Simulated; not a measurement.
# K8Pt4S8, r2SCAN: a self-consistent calculation at fixed positions

Program: an electronic-structure code (development build), plane waves with its own PAW datasets. The cell is strained, with displaced atoms. It was generated, and needn't be a real material.

## Input

Lengths are in Å, energies in eV and positions fractional. Keys for the starting density, mixing and convergence are left out.

```yaml
crystal:
  lattice:
    - [-4.661026, 3.516402, 5.479064]
    - [-0.116779, -7.19529, 7.310635]
    - [4.604937, 3.581027, 1.735073]
  atoms:
    - { symbol: K, position: [0.858072, 0.543582, 0.212083] }
    - { symbol: K, position: [0.363458, 0.033908, 0.742254] }
    - { symbol: K, position: [0.653244, 0.288415, 0.992326] }
    - { symbol: K, position: [0.09046, 0.791832, 0.499242] }
    - { symbol: K, position: [0.891892, 0.196489, 0.52143] }
    - { symbol: K, position: [0.397362, 0.695134, 0.010195] }
    - { symbol: K, position: [0.64487, 0.943593, 0.272147] }
    - { symbol: K, position: [0.146976, 0.450906, 0.757869] }
    - { symbol: Pt, position: [0.001381, 0.004447, 0.998375] }
    - { symbol: Pt, position: [0.513684, 0.497118, 0.495702] }
    - { symbol: Pt, position: [0.769726, 0.727651, 0.738012] }
    - { symbol: Pt, position: [0.247609, 0.240735, 0.258247] }
    - { symbol: S, position: [0.730549, 0.514565, 0.740801] }
    - { symbol: S, position: [0.235446, 0.017545, 0.211685] }
    - { symbol: S, position: [0.982792, 0.761133, 0.977872] }
    - { symbol: S, position: [0.475632, 0.264961, 0.487504] }
    - { symbol: S, position: [0.513233, 0.729312, 0.518256] }
    - { symbol: S, position: [0.012921, 0.221185, 0.034743] }
    - { symbol: S, position: [0.765293, 0.980757, 0.754759] }
    - { symbol: S, position: [0.238886, 0.480217, 0.27618] }
kpoints:
  mp_grid: { grid: [3, 2, 3], shift: [0.0, 0.0, 0.0] }
magnetization:
  spin_polarized: false
scf:
  occupations: { method: fermi_dirac }
  lower_state_search: "off"
hamiltonian:
  pseudopotentials: { kind: paw }
  xc: r2scan
basis:
  ecutwfc: 500
```

## Result

- Free energy: -69754.6062 eV per cell, -3487.7303 eV per atom (its zero depends on the PAW datasets)
- Energy extrapolated to zero smearing: -69754.6053 eV per cell
- Valence electrons: 192
- k-points at the start of the run: 10
- Spin: not polarised

Electrons near each atom are the smooth valence density's integral over a sphere (radii in Å: K 1.40, Pt 1.40, S 1.32). The spheres may overlap, only waves up to 11 Å⁻¹ are summed, and the values aren't ionic charges.

| Atom | Electrons |
|---|---|
| K 1 | 7.87 |
| K 2 | 7.86 |
| K 3 | 7.87 |
| K 4 | 7.87 |
| K 5 | 7.86 |
| K 6 | 7.85 |
| K 7 | 7.85 |
| K 8 | 7.87 |
| Pt 9 | 17.26 |
| Pt 10 | 17.08 |
| Pt 11 | 17.17 |
| Pt 12 | 17.26 |
| S 13 | 5.57 |
| S 14 | 5.59 |
| S 15 | 5.47 |
| S 16 | 5.44 |
| S 17 | 5.43 |
| S 18 | 5.64 |
| S 19 | 5.37 |
| S 20 | 5.35 |

Long-wave Fourier components of the smooth valence density, as the integral over the cell of the density times exp(-iG·r), in electrons:

| h k l | d, Å | Re | Im |
|---|---|---|---|
| 0 1 0 | 9.821 | -1.17 | -0.21 |
| 1 0 0 | 7.854 | 4.85 | 3.45 |
| 1 1 0 | 6.812 | -0.24 | -4.03 |
| 0 0 1 | 5.930 | -1.14 | 0.81 |
| 0 1 -1 | 5.671 | 49.4 | 1.20 |
| 1 -1 0 | 5.625 | 46.1 | -3.79 |
| 0 2 0 | 4.911 | 1.01 | -6.99 |
| 1 0 1 | 4.865 | 1.50 | 0.96 |
| 1 1 -1 | 4.731 | 4.60 | -5.55 |
| 0 1 1 | 4.637 | -1.52 | -2.44 |
| 1 0 -1 | 4.610 | 53.4 | -1.61 |
| 1 2 0 | 4.582 | -1.18 | -2.38 |
| 1 -1 1 | 4.476 | -0.56 | -0.99 |
| 0 2 -1 | 4.284 | 0.70 | -4.07 |

This state isn't known to be the ground state.
